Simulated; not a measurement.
# PdS2, r2SCAN: a self-consistent calculation at fixed positions

Program: an electronic-structure code (development build), plane waves with its own PAW datasets. The cell is a known structure type with other elements put in, then strained and with its atoms displaced. It was generated, and needn't be a real material.

## Input

Lengths are in Å, energies in eV and positions fractional. Keys for the starting density, mixing and convergence are left out.

```yaml
crystal:
  lattice:
    - [3.751385, 0.092188, -0.040098]
    - [-1.795856, 3.079843, 0.03278]
    - [-0.05691, 0.020864, 5.022993]
  atoms:
    - { symbol: Pd, position: [0.991471, 0.97608, 0.004404] }
    - { symbol: S, position: [0.346504, 0.660775, 0.253172] }
    - { symbol: S, position: [0.67135, 0.338282, 0.761045] }
kpoints:
  mp_grid: { grid: [6, 6, 4], shift: [0.0, 0.0, 0.5] }
magnetization:
  spin_polarized: false
scf:
  occupations: { method: fermi_dirac }
  lower_state_search: "off"
hamiltonian:
  pseudopotentials: { kind: paw }
  xc: r2scan
basis:
  ecutwfc: 500
```

## Result

- Free energy: -8797.8909 eV per cell, -2932.6303 eV per atom (its zero depends on the PAW datasets)
- Energy extrapolated to zero smearing: -8797.8773 eV per cell
- Valence electrons: 30
- k-points at the start of the run: 72
- Spin: not polarised

Electrons near each atom are the smooth valence density's integral over a sphere (radii in Å: Pd 1.40, S 1.32). The spheres may overlap, only waves up to 11 Å⁻¹ are summed, and the values aren't ionic charges.

| Atom | Electrons |
|---|---|
| Pd 1 | 17.38 |
| S 2 | 5.18 |
| S 3 | 5.21 |

Long-wave Fourier components of the smooth valence density, as its integral over the cell times exp(-iG·r), in electrons:

| h k l | d, Å | Re | Im |
|---|---|---|---|
| 0 0 1 | 5.022 | 15.3 | -0.43 |
| 1 0 0 | 3.287 | 9.27 | 0.83 |
| 1 -1 0 | 3.144 | 9.47 | -1.01 |
| 0 1 0 | 3.123 | 8.90 | 1.77 |
| 1 0 -1 | 2.769 | 14.4 | 0.84 |
| 1 0 1 | 2.732 | 6.99 | 0.66 |
| 1 -1 -1 | 2.693 | 6.76 | -0.68 |
| 0 1 1 | 2.663 | 13.7 | 1.14 |
| 0 1 -1 | 2.641 | 6.76 | 1.69 |
| 1 -1 1 | 2.638 | 13.7 | -1.64 |
| 0 0 2 | 2.511 | 6.37 | -0.23 |
| 1 0 -2 | 2.010 | 8.27 | 0.86 |
| 1 -1 -2 | 1.985 | 7.87 | -0.29 |
| 1 0 2 | 1.981 | 7.95 | -0.11 |

This state isn't known to be the ground state.
